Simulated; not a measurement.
# F8P2Cl, PBE: a self-consistent calculation at fixed positions

Program: an electronic-structure code (development build), plane waves with its own PAW datasets. The cell is a crystal's, with a point defect. It was generated, and needn't be a real material.

## Input

Lengths are in Å, energies in eV and positions fractional. Keys for the starting density, mixing and convergence are left out.

```yaml
crystal:
  lattice:
    - [-0.010782, 4.687584, -0.024902]
    - [4.699646, -2.354318, -0.005227]
    - [0.108965, 2.385747, -8.004181]
  atoms:
    - { symbol: F, position: [0.241563, 0.806663, 0.60234] }
    - { symbol: F, position: [0.032896, 0.680327, 0.887111] }
    - { symbol: F, position: [0.749898, 0.186317, 0.395798] }
    - { symbol: F, position: [0.950475, 0.313398, 0.106287] }
    - { symbol: P, position: [0.335294, 0.75866, 0.747113] }
    - { symbol: P, position: [0.689505, 0.253672, 0.252178] }
    - { symbol: F, position: [0.398994, 0.501818, 0.712052] }
    - { symbol: F, position: [0.60345, 0.994763, 0.782321] }
    - { symbol: F, position: [0.60635, 0.501766, 0.285358] }
    - { symbol: F, position: [0.39324, 0.002215, 0.212961] }
    - { symbol: Cl, position: [0.45643, 0.28769, 0.974945] }
kpoints:
  mp_grid: { grid: [5, 4, 3], shift: [0.0, 0.0, 0.5] }
magnetization:
  spin_polarized: false
scf:
  occupations: { method: fermi_dirac }
  lower_state_search: "off"
hamiltonian:
  pseudopotentials: { kind: paw }
  xc: pbe
basis:
  ecutwfc: 420
```

## Result

- Free energy: -9052.1232 eV per cell, -822.9203 eV per atom (its zero depends on the PAW datasets)
- Energy extrapolated to zero smearing: -9052.0979 eV per cell
- Valence electrons: 73
- k-points at the start of the run: 31
- Spin: not polarised

Electrons near each atom are the smooth valence density's integral over a sphere (radii in Å: F 0.96, P 1.39, Cl 1.28). The spheres may overlap, only waves up to 11 Å⁻¹ are summed, and the values aren't ionic charges.

| Atom | Electrons |
|---|---|
| F 1 | 6.87 |
| F 2 | 6.88 |
| F 3 | 6.92 |
| F 4 | 6.96 |
| P 5 | 12.48 |
| P 6 | 12.51 |
| F 7 | 6.86 |
| F 8 | 6.96 |
| F 9 | 6.86 |
| F 10 | 6.85 |
| Cl 11 | 6.38 |

Long-wave Fourier components of the smooth valence density, as its integral over the cell times exp(-iG·r), in electrons:

| h k l | d, Å | Re | Im |
|---|---|---|---|
| 0 0 1 | 7.991 | 5.85 | 1.16 |
| 0 1 0 | 4.694 | -1.72 | -5.07 |
| 0 1 1 | 4.079 | -21.3 | -5.59 |
| 1 0 1 | 4.067 | 17.8 | -1.65 |
| 1 -1 1 | 4.065 | -5.86 | -3.92 |
| 1 -1 0 | 4.062 | -20.2 | -4.65 |
| 1 0 0 | 4.032 | -14.1 | -0.56 |
| 0 1 -1 | 4.015 | 14.9 | -4.81 |
| 0 0 2 | 3.995 | -16.1 | 1.12 |
| 1 0 2 | 3.320 | 2.35 | -2.07 |
| 1 -1 2 | 3.301 | 6.47 | -2.36 |
| 1 -1 -1 | 3.297 | 7.25 | -4.26 |
| 1 0 -1 | 3.264 | -7.40 | -0.12 |
| 0 1 2 | 3.070 | 0.41 | -4.38 |

This state isn't known to be the ground state.
